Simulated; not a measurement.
# Ca2S2O8, r2SCAN: a self-consistent calculation at fixed positions

Program: an electronic-structure code (development build), plane waves with its own PAW datasets. The cell is strained, with displaced atoms. It was generated, and needn't be a real material.

## Input

Lengths are in Å, energies in eV and positions fractional. Keys for the starting density, mixing and convergence are left out.

```yaml
crystal:
  lattice:
    - [-3.610764, 0.017846, 3.147847]
    - [0.038285, -7.014207, 0.002865]
    - [3.639295, -0.020401, 3.179816]
  atoms:
    - { symbol: Ca, position: [0.344183, 0.75472, 0.341659] }
    - { symbol: Ca, position: [0.649856, 0.246909, 0.64337] }
    - { symbol: S, position: [0.166337, 0.246983, 0.150936] }
    - { symbol: S, position: [0.844254, 0.748393, 0.838417] }
    - { symbol: O, position: [0.837015, 0.247562, 0.188754] }
    - { symbol: O, position: [0.19287, 0.260437, 0.861873] }
    - { symbol: O, position: [0.796643, 0.743139, 0.139932] }
    - { symbol: O, position: [0.146106, 0.746593, 0.830294] }
    - { symbol: O, position: [0.288278, 0.41276, 0.305077] }
    - { symbol: O, position: [0.326055, 0.07635, 0.326418] }
    - { symbol: O, position: [0.687156, 0.579978, 0.705807] }
    - { symbol: O, position: [0.686959, 0.924594, 0.703108] }
kpoints:
  mp_grid: { grid: [4, 3, 4], shift: [0.0, 0.5, 0.5] }
magnetization:
  spin_polarized: false
scf:
  occupations: { method: fermi_dirac }
  lower_state_search: "off"
hamiltonian:
  pseudopotentials: { kind: paw }
  xc: r2scan
basis:
  ecutwfc: 500
```

## Result

- Free energy: -10010.3531 eV per cell, -834.1961 eV per atom (its zero depends on the PAW datasets)
- Energy extrapolated to zero smearing: -10010.3531 eV per cell
- Valence electrons: 80
- k-points at the start of the run: 24
- Spin: not polarised

Electrons near each atom are the smooth valence density's integral over a sphere (radii in Å: Ca 1.40, S 1.32, O 0.95). The spheres may overlap, only waves up to 11 Å⁻¹ are summed, and the values aren't ionic charges.

| Atom | Electrons |
|---|---|
| Ca 1 | 8.38 |
| Ca 2 | 8.43 |
| S 3 | 9.45 |
| S 4 | 9.77 |
| O 5 | 5.79 |
| O 6 | 6.03 |
| O 7 | 5.94 |
| O 8 | 5.99 |
| O 9 | 6.02 |
| O 10 | 5.85 |
| O 11 | 5.96 |
| O 12 | 5.90 |

Long-wave Fourier components of the smooth valence density, as the integral over the cell of the density times exp(-iG·r), in electrons:

| h k l | d, Å | Re | Im |
|---|---|---|---|
| 0 1 0 | 7.014 | 0.09 | -0.26 |
| 0 0 1 | 4.788 | -0.19 | -0.20 |
| 1 0 0 | 4.746 | -2.87 | 0.22 |
| 0 1 1 | 3.969 | -6.38 | 1.27 |
| 1 -1 0 | 3.943 | 3.32 | 0.02 |
| 0 1 -1 | 3.941 | 3.78 | 1.81 |
| 1 1 0 | 3.919 | -6.26 | 0.78 |
| 1 0 -1 | 3.625 | 28.3 | 0.19 |
| 0 2 0 | 3.507 | -26.9 | 0.01 |
| 1 -1 -1 | 3.234 | 1.23 | -0.61 |
| 1 1 -1 | 3.206 | 0.35 | 0.15 |
| 1 0 1 | 3.164 | -1.71 | 0.44 |
| 1 1 1 | 2.885 | -12.6 | 0.20 |
| 1 -1 1 | 2.883 | 13.2 | 1.88 |

This state isn't known to be the ground state.
